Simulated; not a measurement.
# Pd2Te4Ag2, PBE: a self-consistent calculation at fixed positions

Program: an electronic-structure code (development build), plane waves with its own PAW datasets. The cell is a known structure type with other elements put in, then strained and with its atoms displaced. It was generated, and needn't be a real material.

## Input

Lengths are in Å, energies in eV and positions fractional. Keys for the starting density, mixing and convergence are left out.

```yaml
crystal:
  lattice:
    - [-0.293103, 6.555885, 0.194181]
    - [6.310013, -0.293103, 0.083428]
    - [2.926971, 2.941733, -5.830881]
  atoms:
    - { symbol: Pd, position: [0.461857, 0.442367, 0.047095] }
    - { symbol: Pd, position: [0.282893, 0.78589, 0.485411] }
    - { symbol: Te, position: [0.408749, 0.37855, 0.763737] }
    - { symbol: Te, position: [0.558493, 0.107781, 0.269183] }
    - { symbol: Te, position: [0.910678, 0.87565, 0.722656] }
    - { symbol: Te, position: [0.08071, 0.577241, 0.280517] }
    - { symbol: Ag, position: [0.998906, 0.03079, 0.004328] }
    - { symbol: Ag, position: [0.730728, 0.240282, 0.546922] }
kpoints:
  mp_grid: { grid: [3, 3, 3], shift: [0.0, 0.0, 0.0] }
magnetization:
  spin_polarized: false
scf:
  occupations: { method: fermi_dirac }
  lower_state_search: "off"
hamiltonian:
  pseudopotentials: { kind: paw }
  xc: pbe
basis:
  ecutwfc: 420
```

## Result

- Free energy: -57044.4533 eV per cell, -7130.5567 eV per atom (its zero depends on the PAW datasets)
- Energy extrapolated to zero smearing: -57044.3504 eV per cell
- Valence electrons: 138
- k-points at the start of the run: 14
- Spin: not polarised

Electrons near each atom are the smooth valence density's integral over a sphere (radii in Å: Pd 1.40, Te 1.40, Ag 1.40). The spheres may overlap, only waves up to 11 Å⁻¹ are summed, and the values aren't ionic charges.

| Atom | Electrons |
|---|---|
| Pd 1 | 17.43 |
| Pd 2 | 17.52 |
| Te 3 | 14.23 |
| Te 4 | 14.47 |
| Te 5 | 14.02 |
| Te 6 | 14.06 |
| Ag 7 | 17.96 |
| Ag 8 | 18.20 |

Long-wave Fourier components of the smooth valence density, as its integral over the cell times exp(-iG·r), in electrons:

| h k l | d, Å | Re | Im |
|---|---|---|---|
| 0 0 1 | 5.959 | -5.29 | -1.53 |
| 1 0 0 | 5.882 | -4.52 | -4.37 |
| 0 1 0 | 5.634 | 4.64 | -12.0 |
| 1 0 1 | 5.577 | -5.14 | -0.61 |
| 0 1 1 | 5.492 | -1.32 | -5.57 |
| 1 -1 0 | 4.752 | -0.29 | -8.62 |
| 1 1 1 | 4.333 | -1.31 | 21.4 |
| 1 -1 -1 | 3.757 | 55.4 | -32.6 |
| 1 -1 1 | 3.675 | 57.0 | 37.9 |
| 1 1 0 | 3.615 | 44.2 | 41.1 |
| 1 0 -1 | 3.493 | 10.5 | -8.12 |
| 0 1 -1 | 3.407 | -4.71 | -12.1 |
| 1 1 2 | 3.403 | 52.9 | -51.4 |
| 0 1 2 | 3.313 | -0.93 | -2.84 |

This state isn't known to be the ground state.
